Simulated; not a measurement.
# Ba6Sn2O2, r2SCAN: a self-consistent calculation at fixed positions

Program: an electronic-structure code (development build), plane waves with its own PAW datasets. The cell is disordered. It was generated, and needn't be a real material.

## Input

Lengths are in Å, energies in eV and positions fractional. Keys for the starting density, mixing and convergence are left out.

```yaml
crystal:
  lattice:
    - [6.67012, -0.903534, -0.443103]
    - [0.399119, 7.774306, 0.580177]
    - [-0.013109, -0.453441, 6.40558]
  atoms:
    - { symbol: Ba, position: [0.572262, 0.630916, 0.403117] }
    - { symbol: Ba, position: [0.055258, 0.454588, 0.428907] }
    - { symbol: Ba, position: [0.286622, 0.927665, 0.095038] }
    - { symbol: Ba, position: [0.860063, 0.624541, 0.936165] }
    - { symbol: Ba, position: [0.993034, 0.952642, 0.550379] }
    - { symbol: Ba, position: [0.617328, 0.231169, 0.697257] }
    - { symbol: Sn, position: [0.681876, 0.191739, 0.207439] }
    - { symbol: Sn, position: [0.179307, 0.267778, 0.852748] }
    - { symbol: O, position: [0.751857, 0.90611, 0.164925] }
    - { symbol: O, position: [0.626847, 0.899166, 0.880591] }
kpoints:
  mp_grid: { grid: [3, 3, 3], shift: [0.0, 0.0, 0.0] }
magnetization:
  spin_polarized: false
scf:
  occupations: { method: fermi_dirac, width: 0.0203 }
  lower_state_search: "off"
hamiltonian:
  pseudopotentials: { kind: paw }
  xc: r2scan
basis:
  ecutwfc: 500
```

## Result

- Free energy: -48999.7098 eV per cell, -4899.9710 eV per atom (its zero depends on the PAW datasets)
- Energy extrapolated to zero smearing: -48999.7043 eV per cell
- Valence electrons: 100
- k-points at the start of the run: 14
- Spin: not polarised

Electrons near each atom are the smooth valence density's integral over a sphere (radii in Å: Ba 1.40, Sn 1.40, O 0.95). The spheres may overlap, only waves up to 11 Å⁻¹ are summed, and the values aren't ionic charges.

| Atom | Electrons |
|---|---|
| Ba 1 | 7.41 |
| Ba 2 | 7.47 |
| Ba 3 | 7.42 |
| Ba 4 | 7.43 |
| Ba 5 | 7.42 |
| Ba 6 | 7.46 |
| Sn 7 | 12.26 |
| Sn 8 | 12.35 |
| O 9 | 5.49 |
| O 10 | 5.44 |

Long-wave Fourier components of the smooth valence density, as the integral over the cell of the density times exp(-iG·r), in electrons:

| h k l | d, Å | Re | Im |
|---|---|---|---|
| 0 1 0 | 7.776 | 9.59 | -10.8 |
| 1 0 0 | 6.708 | 1.72 | 14.7 |
| 0 0 1 | 6.411 | 8.33 | -2.25 |
| 1 -1 0 | 5.315 | -0.88 | 4.05 |
| 0 1 -1 | 4.950 | 3.13 | 1.88 |
| 0 1 1 | 4.943 | 15.9 | -4.11 |
| 1 1 0 | 4.872 | -11.3 | 4.68 |
| 1 0 -1 | 4.775 | -15.0 | -6.46 |
| 1 0 1 | 4.506 | 7.45 | 5.58 |
| 1 -1 -1 | 4.185 | -3.56 | -14.2 |
| 1 -1 1 | 4.004 | -1.44 | 11.6 |
| 1 1 -1 | 3.962 | -17.9 | 11.4 |
| 0 2 0 | 3.888 | -7.74 | 3.51 |
| 1 1 1 | 3.801 | -11.2 | -13.3 |

This state isn't known to be the ground state.
